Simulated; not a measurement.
# In2Te4K2, r2SCAN: a self-consistent calculation at fixed positions

Program: an electronic-structure code (development build), plane waves with its own PAW datasets. The cell is a known structure type with other elements put in, at an estimated volume, with no exact symmetry. It was generated, and needn't be a real material.

## Input

Lengths are in Å, energies in eV and positions fractional. Keys for the starting density, mixing and convergence are left out.

```yaml
crystal:
  lattice:
    - [-4.28168164, 4.30965518, 3.55442246]
    - [4.40753017, -4.26047848, 3.64281812]
    - [4.34229214, 4.32108898, -3.49772588]
  atoms:
    - { symbol: In, position: [0.776235, 0.261368, 0.501941] }
    - { symbol: In, position: [0.244068, 0.764414, 0.494265] }
    - { symbol: Te, position: [0.689516, 0.161155, 0.833869] }
    - { symbol: Te, position: [0.188745, 0.327022, 0.513307] }
    - { symbol: Te, position: [0.320547, 0.84891, 0.142191] }
    - { symbol: Te, position: [0.804768, 0.66711, 0.496295] }
    - { symbol: K, position: [0.262863, 0.293273, 0.008681] }
    - { symbol: K, position: [0.751655, 0.7548, 0.035263] }
kpoints:
  mp_grid: { grid: [3, 3, 3], shift: [0.0, 0.0, 0.0] }
magnetization:
  spin_polarized: false
scf:
  occupations: { method: tetrahedron }
  lower_state_search: "off"
hamiltonian:
  pseudopotentials: { kind: paw }
  xc: r2scan
basis:
  ecutwfc: 500
```

## Result

- Free energy: -42294.6519 eV per cell, -5286.8315 eV per atom (its zero depends on the PAW datasets)
- Valence electrons: 108
- k-points at the start of the run: 14
- Spin: not polarised

Electrons near each atom are the smooth valence density's integral over a sphere (radii in Å: In 1.40, Te 1.40, K 1.40). The spheres may overlap, only waves up to 11 Å⁻¹ are summed, and the values aren't ionic charges.

| Atom | Electrons |
|---|---|
| In 1 | 11.46 |
| In 2 | 11.37 |
| Te 3 | 14.18 |
| Te 4 | 14.17 |
| Te 5 | 14.15 |
| Te 6 | 14.16 |
| K 7 | 7.83 |
| K 8 | 7.83 |

Long-wave Fourier components of the smooth valence density, as the integral over the cell of the density times exp(-iG·r), in electrons:

| h k l | d, Å | Re | Im |
|---|---|---|---|
| 0 0 1 | 6.185 | -19.4 | -0.31 |
| 1 -1 0 | 6.101 | -16.5 | 1.23 |
| 0 1 0 | 5.651 | 0.49 | -0.47 |
| 1 0 0 | 5.561 | 0.48 | 0.42 |
| 0 1 -1 | 5.490 | -1.88 | 1.74 |
| 1 0 -1 | 5.465 | -0.10 | -2.11 |
| 1 -1 -1 | 4.373 | 7.19 | 3.52 |
| 1 -1 1 | 4.315 | -1.88 | -0.68 |
| 1 1 -1 | 3.597 | 15.1 | 1.84 |
| 0 1 1 | 3.497 | 32.3 | 0.92 |
| 1 0 1 | 3.461 | -28.8 | -0.83 |
| 1 -2 0 | 3.450 | -39.5 | -0.91 |
| 1 -2 1 | 3.398 | 23.6 | -0.61 |
| 1 0 -2 | 3.392 | 28.6 | -3.60 |

This state isn't known to be the ground state.
